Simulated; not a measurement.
# HS2Tl, r2SCAN: a self-consistent calculation at fixed positions

Program: an electronic-structure code (development build), plane waves with its own PAW datasets. The cell is a known structure type with other elements put in, at an estimated volume, with no exact symmetry. It was generated, and needn't be a real material.

## Input

Lengths are in Å, energies in eV and positions fractional. Keys for the starting density, mixing and convergence are left out.

```yaml
crystal:
  lattice:
    - [1.83449873, 3.14754204, -0.01055928]
    - [-1.72260965, 3.08294258, 0.00256692]
    - [-1.78473443, 0.99738374, 6.78365558]
  atoms:
    - { symbol: H, position: [0.973495, 0.000906, 0.005055] }
    - { symbol: S, position: [0.257024, 0.492791, 0.809296] }
    - { symbol: S, position: [0.747198, 0.528111, 0.203522] }
    - { symbol: Tl, position: [0.482069, 0.003816, 0.505596] }
kpoints:
  mp_grid: { grid: [6, 6, 3], shift: [0.5, 0.0, 0.5] }
magnetization:
  spin_polarized: false
scf:
  occupations: { method: fermi_dirac }
  lower_state_search: "off"
hamiltonian:
  pseudopotentials: { kind: paw }
  xc: r2scan
basis:
  ecutwfc: 500
```

## Result

- Free energy: -13283.2306 eV per cell, -3320.8077 eV per atom (its zero depends on the PAW datasets)
- Energy extrapolated to zero smearing: -13283.1926 eV per cell
- Valence electrons: 26
- k-points at the start of the run: 54
- Spin: not polarised

Electrons near each atom are the smooth valence density's integral over a sphere (radii in Å: H 0.66, S 1.32, Tl 1.40). The spheres may overlap, only waves up to 11 Å⁻¹ are summed, and the values aren't ionic charges.

| Atom | Electrons |
|---|---|
| H 1 | 0.37 |
| S 2 | 5.00 |
| S 3 | 5.01 |
| Tl 4 | 11.16 |

Long-wave Fourier components of the smooth valence density, as its integral over the cell times exp(-iG·r), in electrons:

| h k l | d, Å | Re | Im |
|---|---|---|---|
| 0 0 1 | 6.778 | -6.96 | 0.23 |
| 0 0 2 | 3.389 | 3.30 | -0.18 |
| 1 0 0 | 3.096 | -6.70 | -0.71 |
| 1 1 0 | 3.079 | -6.95 | -0.51 |
| 0 1 1 | 3.010 | -7.50 | 0.51 |
| 1 0 -1 | 3.004 | 2.47 | 1.00 |
| 1 1 1 | 2.975 | 2.50 | 1.03 |
| 0 1 0 | 2.909 | 2.40 | 0.16 |
| 1 0 1 | 2.660 | 10.2 | 0.33 |
| 1 1 -1 | 2.658 | 10.1 | 0.69 |
| 0 1 2 | 2.615 | 9.59 | -1.07 |
| 1 0 -2 | 2.493 | -6.99 | -1.03 |
| 1 1 2 | 2.470 | -6.80 | 0.24 |
| 0 1 -1 | 2.429 | -6.23 | -0.01 |

This state isn't known to be the ground state.
